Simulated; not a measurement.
# BeCl, a composed functional: a self-consistent calculation at fixed positions

Program: an electronic-structure code (development build), plane waves with its own PAW datasets. The cell is a crystal's, with a point defect. It was generated, and needn't be a real material.

## Input

Lengths are in Å, energies in eV and positions fractional. Keys for the starting density, mixing and convergence are left out.

```yaml
crystal:
  lattice:
    - [-0.00282, 2.482458, 2.494244]
    - [2.495029, -0.009922, 2.501347]
    - [2.487688, 2.48222, -0.002581]
  atoms:
    - { symbol: Be, position: [0.031482, 0.982417, 0.997627] }
    - { symbol: Cl, position: [0.466692, 0.493079, 0.513943] }
kpoints:
  mp_grid: { grid: [6, 6, 6], shift: [0.0, 0.5, 0.0] }
magnetization:
  spin_polarized: false
scf:
  occupations: { method: gaussian, width: 0.016 }
  lower_state_search: "off"
hamiltonian:
  pseudopotentials: { kind: paw }
  xc:
    exchange: { pbe: { weight: 1.0, kappa: 0.5, mu: 0.1681 } }
    correlation: pbe
basis:
  ecutwfc: 420
```

## Result

- Free energy: -1155.6367 eV per cell, -577.8183 eV per atom (its zero depends on the PAW datasets)
- Energy extrapolated to zero smearing: -1155.6366 eV per cell
- Valence electrons: 9
- k-points at the start of the run: 108
- Spin: not polarised

Electrons near each atom are the smooth valence density's integral over a sphere (radii in Å: Be 1.31, Cl 1.28). The spheres may overlap, only waves up to 11 Å⁻¹ are summed, and the values aren't ionic charges.

| Atom | Electrons |
|---|---|
| Be 1 | 1.51 |
| Cl 2 | 6.21 |

Long-wave Fourier components of the smooth valence density, as its integral over the cell times exp(-iG·r), in electrons:

| h k l | d, Å | Re | Im |
|---|---|---|---|
| 0 1 0 | 2.888 | -2.84 | -0.10 |
| 1 0 0 | 2.877 | -2.76 | -0.72 |
| 0 0 1 | 2.877 | -2.82 | 0.28 |
| 1 1 1 | 2.873 | -2.78 | -0.55 |
| 1 1 0 | 2.499 | 2.66 | 0.65 |
| 0 1 1 | 2.493 | 2.73 | -0.10 |
| 1 0 1 | 2.487 | 2.69 | 0.30 |
| 1 2 1 | 1.766 | 0.74 | 0.17 |
| 0 1 -1 | 1.766 | 0.75 | 0.10 |
| 1 -1 0 | 1.764 | 0.75 | 0.16 |
| 1 0 -1 | 1.763 | 0.72 | 0.25 |
| 2 1 1 | 1.760 | 0.69 | 0.31 |
| 1 1 2 | 1.757 | 0.74 | 0.07 |
| 1 2 0 | 1.509 | -0.31 | -0.03 |

This state isn't known to be the ground state.
